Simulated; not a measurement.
# Ce4I2Fe4, PBE: a self-consistent calculation at fixed positions

Program: an electronic-structure code (development build), plane waves with its own PAW datasets. The cell is a known structure type with other elements put in, at an estimated volume. It was generated, and needn't be a real material.

## Input

Lengths are in Å, energies in eV and positions fractional. Keys for the starting density, mixing and convergence are left out.

```yaml
crystal:
  lattice:
    - [4.11768188, 0.0, 0.0]
    - [-2.05884144, 3.56602015, 0.0]
    - [0.0, 0.0, 18.05703255]
  atoms:
    - { symbol: Ce, position: [0.0, 0.0, 0.39078], spin: 1.0 }
    - { symbol: Ce, position: [0.0, 0.0, 0.89078], spin: -1.0 }
    - { symbol: Ce, position: [0.0, 0.0, 0.10922], spin: 1.0 }
    - { symbol: Ce, position: [0.0, 0.0, 0.60922], spin: -1.0 }
    - { symbol: I, position: [0.6667, 0.3333, 0.25] }
    - { symbol: I, position: [0.3334, 0.6667, 0.75] }
    - { symbol: Fe, position: [0.6667, 0.3333, 0.50262], spin: 4.0 }
    - { symbol: Fe, position: [0.3334, 0.6667, 0.00262], spin: -4.0 }
    - { symbol: Fe, position: [0.6667, 0.3333, 0.99738], spin: 4.0 }
    - { symbol: Fe, position: [0.3333, 0.6666, 0.49738], spin: -4.0 }
kpoints:
  mp_grid: { grid: [5, 5, 1], shift: [0.0, 0.0, 0.0] }
magnetization:
  spin_polarized: true
scf:
  occupations: { method: fermi_dirac }
hamiltonian:
  pseudopotentials: { kind: paw }
  xc: pbe
basis:
  ecutwfc: 420
```

## Result

- Free energy: -59254.1906 eV per cell, -5925.4191 eV per atom (its zero depends on the PAW datasets)
- Energy extrapolated to zero smearing: -59253.7310 eV per cell
- Valence electrons: 146
- k-points at the start of the run: 13
- Spin: collinear
- Total spin moment of the cell: about 0.1 μB

Electrons near each atom are the smooth valence density's integral over a sphere (radii in Å: Ce 1.40, I 1.40, Fe 1.40). The spheres may overlap, only waves up to 11 Å⁻¹ are summed, and the values aren't ionic charges. The spin moments are the program's own, from other spheres that don't overlap.

| Atom | Electrons | Spin moment, μB |
|---|---|---|
| Ce 1 | 9.33 | -1.07 |
| Ce 2 | 9.33 | -1.07 |
| Ce 3 | 9.33 | -1.07 |
| Ce 4 | 9.33 | -1.07 |
| I 5 | 15.14 | 0.00 |
| I 6 | 15.14 | 0.00 |
| Fe 7 | 15.74 | 1.50 |
| Fe 8 | 15.74 | 1.50 |
| Fe 9 | 15.74 | 1.50 |
| Fe 10 | 15.74 | 1.50 |

Long-wave Fourier components of the smooth valence density, as the integral over the cell of the density times exp(-iG·r), in electrons:

| h k l | d, Å | Re | Im |
|---|---|---|---|
| 0 0 2 | 9.028 | 38.2 | 0.00 |
| 0 0 4 | 4.514 | 53.2 | 0.00 |
| 0 1 0 | 3.566 | -13.0 | 0.00 |
| 1 -1 0 | 3.566 | -13.0 | 0.01 |
| 1 0 0 | 3.566 | -13.0 | 0.01 |
| 0 1 1 | 3.498 | -19.0 | 0.00 |
| 0 1 -1 | 3.498 | 19.0 | 0.00 |
| 1 -1 1 | 3.498 | -19.0 | 0.01 |
| 1 -1 -1 | 3.498 | 19.0 | -0.01 |
| 1 0 1 | 3.498 | 19.0 | 0.00 |
| 1 0 -1 | 3.498 | -19.0 | 0.01 |
| 0 1 2 | 3.317 | -8.89 | 0.00 |
| 0 1 -2 | 3.317 | -8.89 | 0.00 |
| 1 -1 2 | 3.317 | -8.89 | 0.00 |

This state isn't known to be the ground state. An open f shell has many self-consistent states, and a run often ends in a higher one.
